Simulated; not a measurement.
# Mo2AlB2, a composed functional: a self-consistent calculation at fixed positions

Program: an electronic-structure code (development build), plane waves with its own PAW datasets. The cell is a crystal's, with a point defect. It was generated, and needn't be a real material.

## Input

Lengths are in Å, energies in eV and positions fractional. Keys for the starting density, mixing and convergence are left out.

```yaml
crystal:
  lattice:
    - [3.259743, 0.014571, -0.0647]
    - [1.59815, -6.941235, -0.086588]
    - [0.062484, -0.024061, -3.15996]
  atoms:
    - { symbol: Mo, position: [0.101544, 0.809351, 0.721334] }
    - { symbol: Mo, position: [0.969522, 0.178655, 0.22618] }
    - { symbol: Al, position: [0.672404, 0.600484, 0.268731] }
    - { symbol: B, position: [0.473753, 0.082198, 0.755699] }
    - { symbol: B, position: [0.572475, 0.91566, 0.213191] }
kpoints:
  mp_grid: { grid: [4, 2, 4], shift: [0, 0, 0] }
magnetization:
  spin_polarized: false
scf:
  occupations: { method: cold, width: 0.0641 }
hamiltonian:
  pseudopotentials: { kind: paw }
  xc:
    exchange: hjs_pbesol
    correlation: pbesol
    exx: { coeff: 0.158, omega: 0.184 }
basis:
  ecutwfc: 420
```

## Result

The hybrid ran on the mesh above. Its free energy and density were then corrected to a 6×3×6 mesh, by adding the change that a PBEsol run showed between the two meshes.

- Free energy: -10650.6952 eV per cell, -2130.1390 eV per atom (its zero depends on the PAW datasets)
- Valence electrons: 37
- k-points at the start of the run: 20
- Spin: not polarised

Electrons near each atom are the smooth valence density's integral over a sphere (radii in Å: Mo 1.40, Al 1.40, B 1.15). The spheres may overlap, only waves up to 11 Å⁻¹ are summed, and the values aren't ionic charges.

| Atom | Electrons |
|---|---|
| Mo 1 | 12.83 |
| Mo 2 | 12.59 |
| Al 3 | 2.27 |
| B 4 | 2.98 |
| B 5 | 3.08 |

Long-wave Fourier components of the smooth valence density, as the integral over the cell of the density times exp(-iG·r), in electrons:

| h k l | d, Å | Re | Im |
|---|---|---|---|
| 0 1 0 | 6.948 | 12.5 | 1.70 |
| 0 2 0 | 3.474 | -10.1 | -1.64 |
| 1 0 0 | 3.178 | 11.4 | -2.43 |
| 1 1 0 | 3.165 | 8.81 | -2.36 |
| 0 0 1 | 3.158 | 0.05 | -0.52 |
| 0 1 1 | 2.892 | -11.3 | -2.33 |
| 0 1 -1 | 2.858 | 11.9 | -1.88 |
| 1 -1 0 | 2.677 | -1.07 | 0.07 |
| 1 2 0 | 2.653 | -5.63 | 0.93 |
| 0 2 1 | 2.355 | -6.47 | -1.80 |
| 0 2 -1 | 2.319 | 7.06 | -0.65 |
| 0 3 0 | 2.316 | -10.4 | -1.38 |
| 1 1 1 | 2.284 | -7.95 | 0.20 |
| 1 0 1 | 2.281 | 4.40 | -0.21 |

This state isn't known to be the ground state.
